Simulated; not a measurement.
# Co2FeSiS4, r2SCAN: a self-consistent calculation at fixed positions

Program: an electronic-structure code (development build), plane waves with its own PAW datasets. The cell is a known structure type with other elements put in, at an estimated volume. It was generated, and needn't be a real material.

## Input

Lengths are in Å, energies in eV and positions fractional. Keys for the starting density, mixing and convergence are left out.

```yaml
crystal:
  lattice:
    - [0.0, 5.26589082, 0.0]
    - [5.26589082, 0.0, 0.0]
    - [2.63294491, 2.63294491, -5.18230472]
  atoms:
    - { symbol: Co, position: [0.75, 0.25, 0.5] }
    - { symbol: Co, position: [0.25, 0.75, 0.5] }
    - { symbol: Fe, position: [0.0, 0.0, 0.0] }
    - { symbol: Si, position: [0.5, 0.5, 0.0] }
    - { symbol: S, position: [0.62593, 0.62593, 0.25976] }
    - { symbol: S, position: [0.37407, 0.88569, 0.74024] }
    - { symbol: S, position: [0.11431, 0.11431, 0.25976] }
    - { symbol: S, position: [0.88569, 0.37407, 0.74024] }
kpoints:
  mp_grid: { grid: [4, 4, 4], shift: [0.0, 0.0, 0.0] }
magnetization:
  spin_polarized: false
scf:
  occupations: { method: cold, width: 0.0827 }
  lower_state_search: "off"
hamiltonian:
  pseudopotentials: { kind: paw }
  xc: r2scan
basis:
  ecutwfc: 500
```

## Result

- Free energy: -19011.9248 eV per cell, -2376.4906 eV per atom (its zero depends on the PAW datasets)
- Energy extrapolated to zero smearing: -19011.9262 eV per cell
- Valence electrons: 78
- k-points at the start of the run: 13
- Spin: not polarised

Electrons near each atom are the smooth valence density's integral over a sphere (radii in Å: Co 1.39, Fe 1.40, Si 1.40, S 1.32). The spheres may overlap, only waves up to 11 Å⁻¹ are summed, and the values aren't ionic charges.

| Atom | Electrons |
|---|---|
| Co 1 | 16.91 |
| Co 2 | 16.91 |
| Fe 3 | 15.90 |
| Si 4 | 3.35 |
| S 5 | 5.52 |
| S 6 | 5.52 |
| S 7 | 5.52 |
| S 8 | 5.52 |

Long-wave Fourier components of the smooth valence density, as its integral over the cell times exp(-iG·r), in electrons:

| h k l | d, Å | Re | Im |
|---|---|---|---|
| 0 0 1 | 5.182 | -14.9 | 0.00 |
| 0 1 1 | 4.695 | 12.0 | 0.00 |
| 1 0 1 | 4.695 | 12.0 | 0.00 |
| 0 1 0 | 4.695 | 12.0 | 0.00 |
| 1 0 0 | 4.695 | 12.0 | 0.00 |
| 1 1 1 | 3.724 | -13.4 | 0.00 |
| 1 -1 0 | 3.724 | -13.4 | 0.00 |
| 1 1 2 | 3.024 | 37.7 | 10.4 |
| 1 1 0 | 3.024 | 37.7 | -10.4 |
| 1 -1 1 | 3.024 | 37.7 | -10.4 |
| 1 -1 -1 | 3.024 | 37.7 | 10.4 |
| 0 1 2 | 2.889 | 10.1 | 0.00 |
| 0 1 -1 | 2.889 | 10.1 | 0.00 |
| 1 0 2 | 2.889 | 10.1 | 0.00 |

This state isn't known to be the ground state.
